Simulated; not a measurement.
# Pd2P2Tm, PBE: a self-consistent calculation at fixed positions

Program: an electronic-structure code (development build), plane waves with its own PAW datasets. The cell is a known structure type with other elements put in, then strained and with its atoms displaced. It was generated, and needn't be a real material.

## Input

Lengths are in Å, energies in eV and positions fractional. Keys for the starting density, mixing and convergence are left out.

```yaml
crystal:
  lattice:
    - [-0.046613, 4.113667, -0.000126]
    - [4.048495, -0.046613, 0.020643]
    - [1.975805, 2.033681, -4.826066]
  atoms:
    - { symbol: Pd, position: [0.776088, 0.192497, 0.464227] }
    - { symbol: Pd, position: [0.227656, 0.713371, 0.579288] }
    - { symbol: P, position: [0.344711, 0.399521, 0.261978] }
    - { symbol: P, position: [0.611357, 0.560249, 0.797479] }
    - { symbol: Tm, position: [0.028445, 0.019866, 0.03223] }
kpoints:
  mp_grid: { grid: [5, 5, 4], shift: [0.0, 0.5, 0.5] }
magnetization:
  spin_polarized: false
scf:
  occupations: { method: fermi_dirac }
  lower_state_search: "off"
hamiltonian:
  pseudopotentials: { kind: paw }
  xc: pbe
basis:
  ecutwfc: 420
```

## Result

- Free energy: -28372.1276 eV per cell, -5674.4255 eV per atom (its zero depends on the PAW datasets)
- Energy extrapolated to zero smearing: -28371.9314 eV per cell
- Valence electrons: 69
- k-points at the start of the run: 50
- Spin: not polarised

Electrons near each atom are the smooth valence density's integral over a sphere (radii in Å: Pd 1.40, P 1.39, Tm 1.40). The spheres may overlap, only waves up to 11 Å⁻¹ are summed, and the values aren't ionic charges.

| Atom | Electrons |
|---|---|
| Pd 1 | 17.74 |
| Pd 2 | 17.69 |
| P 3 | 5.09 |
| P 4 | 5.02 |
| Tm 5 | 20.98 |

Long-wave Fourier components of the smooth valence density, as its integral over the cell times exp(-iG·r), in electrons:

| h k l | d, Å | Re | Im |
|---|---|---|---|
| 0 0 1 | 4.836 | -8.15 | -0.21 |
| 1 0 0 | 3.785 | 18.1 | -3.72 |
| 1 0 1 | 3.785 | 17.8 | -7.26 |
| 0 1 0 | 3.748 | 14.7 | -2.29 |
| 0 1 1 | 3.720 | 2.66 | -7.29 |
| 1 -1 0 | 2.918 | -2.58 | 5.98 |
| 1 1 1 | 2.853 | -4.86 | -10.4 |
| 1 0 -1 | 2.538 | 5.74 | -0.43 |
| 1 0 2 | 2.537 | 2.43 | -5.02 |
| 0 1 -1 | 2.535 | 20.2 | 3.83 |
| 0 1 2 | 2.509 | 27.7 | -7.15 |
| 1 -1 1 | 2.507 | 32.2 | -12.2 |
| 1 -1 -1 | 2.491 | 29.5 | -0.85 |
| 1 1 0 | 2.465 | 32.2 | 1.38 |

This state isn't known to be the ground state.
